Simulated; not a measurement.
# K4P4Na2In2, r2SCAN: a self-consistent calculation at fixed positions

Program: an electronic-structure code (development build), plane waves with its own PAW datasets. The cell matches entry 8104515 of the Crystallography Open Database, at 0.965 times its volume per atom.

## Input

Lengths are in Å, energies in eV and positions fractional. Keys for the starting density, mixing and convergence are left out.

```yaml
crystal:
  lattice:
    - [-3.28505159, 7.35978047, 3.27437894]
    - [3.28505159, -7.35978047, 3.27437894]
    - [3.28505159, 7.35978047, -3.27437894]
  atoms:
    - { symbol: K, position: [0.82266, 0.23794, 0.0606] }
    - { symbol: K, position: [0.17734, 0.76206, 0.9394] }
    - { symbol: K, position: [0.67734, 0.73794, 0.41528] }
    - { symbol: K, position: [0.32266, 0.26206, 0.58472] }
    - { symbol: P, position: [0.59868, 0.21418, 0.81286] }
    - { symbol: P, position: [0.40132, 0.78582, 0.18714] }
    - { symbol: P, position: [0.90132, 0.71418, 0.6155] }
    - { symbol: P, position: [0.09868, 0.28582, 0.3845] }
    - { symbol: Na, position: [0.25, 0.25, 0.0] }
    - { symbol: Na, position: [0.75, 0.75, 0.0] }
    - { symbol: In, position: [0.75, 0.25, 0.5] }
    - { symbol: In, position: [0.25, 0.75, 0.5] }
kpoints:
  mp_grid: { grid: [3, 4, 3], shift: [0.5, 0.0, 0.5] }
magnetization:
  spin_polarized: false
scf:
  occupations: { method: fermi_dirac }
  lower_state_search: "off"
hamiltonian:
  pseudopotentials: { kind: paw }
  xc: r2scan
basis:
  ecutwfc: 500
```

## Result

- Free energy: -23414.4342 eV per cell, -1951.2028 eV per atom (its zero depends on the PAW datasets)
- Energy extrapolated to zero smearing: -23414.4342 eV per cell
- Valence electrons: 100
- k-points at the start of the run: 19
- Spin: not polarised

Electrons near each atom are the smooth valence density's integral over a sphere (radii in Å: K 1.40, P 1.39, Na 1.40, In 1.40). The spheres may overlap, only waves up to 11 Å⁻¹ are summed, and the values aren't ionic charges.

| Atom | Electrons |
|---|---|
| K 1 | 7.85 |
| K 2 | 7.85 |
| K 3 | 7.85 |
| K 4 | 7.85 |
| P 5 | 4.48 |
| P 6 | 4.48 |
| P 7 | 4.48 |
| P 8 | 4.48 |
| Na 9 | 8.37 |
| Na 10 | 8.37 |
| In 11 | 11.56 |
| In 12 | 11.56 |

Long-wave Fourier components of the smooth valence density, as its integral over the cell times exp(-iG·r), in electrons:

| h k l | d, Å | Re | Im |
|---|---|---|---|
| 1 -1 1 | 7.360 | 26.5 | 0.00 |
| 0 0 1 | 6.000 | -7.86 | 0.00 |
| 1 -1 0 | 6.000 | -7.86 | 0.00 |
| 2 -2 1 | 3.931 | -4.46 | 0.00 |
| 1 -1 2 | 3.931 | -4.46 | 0.00 |
| 0 1 -2 | 3.924 | 8.46 | 0.00 |
| 1 0 1 | 3.924 | 8.46 | 0.00 |
| 1 -2 1 | 3.924 | -8.46 | 0.00 |
| 2 -1 0 | 3.924 | -8.46 | 0.00 |
| 2 -2 2 | 3.680 | 17.4 | 0.00 |
| 1 -1 -1 | 3.285 | 0.62 | 0.00 |
| 1 1 -1 | 3.274 | 0.77 | 0.00 |
| 0 0 2 | 3.000 | 38.5 | 0.00 |
| 2 -2 0 | 3.000 | 38.5 | 0.00 |

This state isn't known to be the ground state.
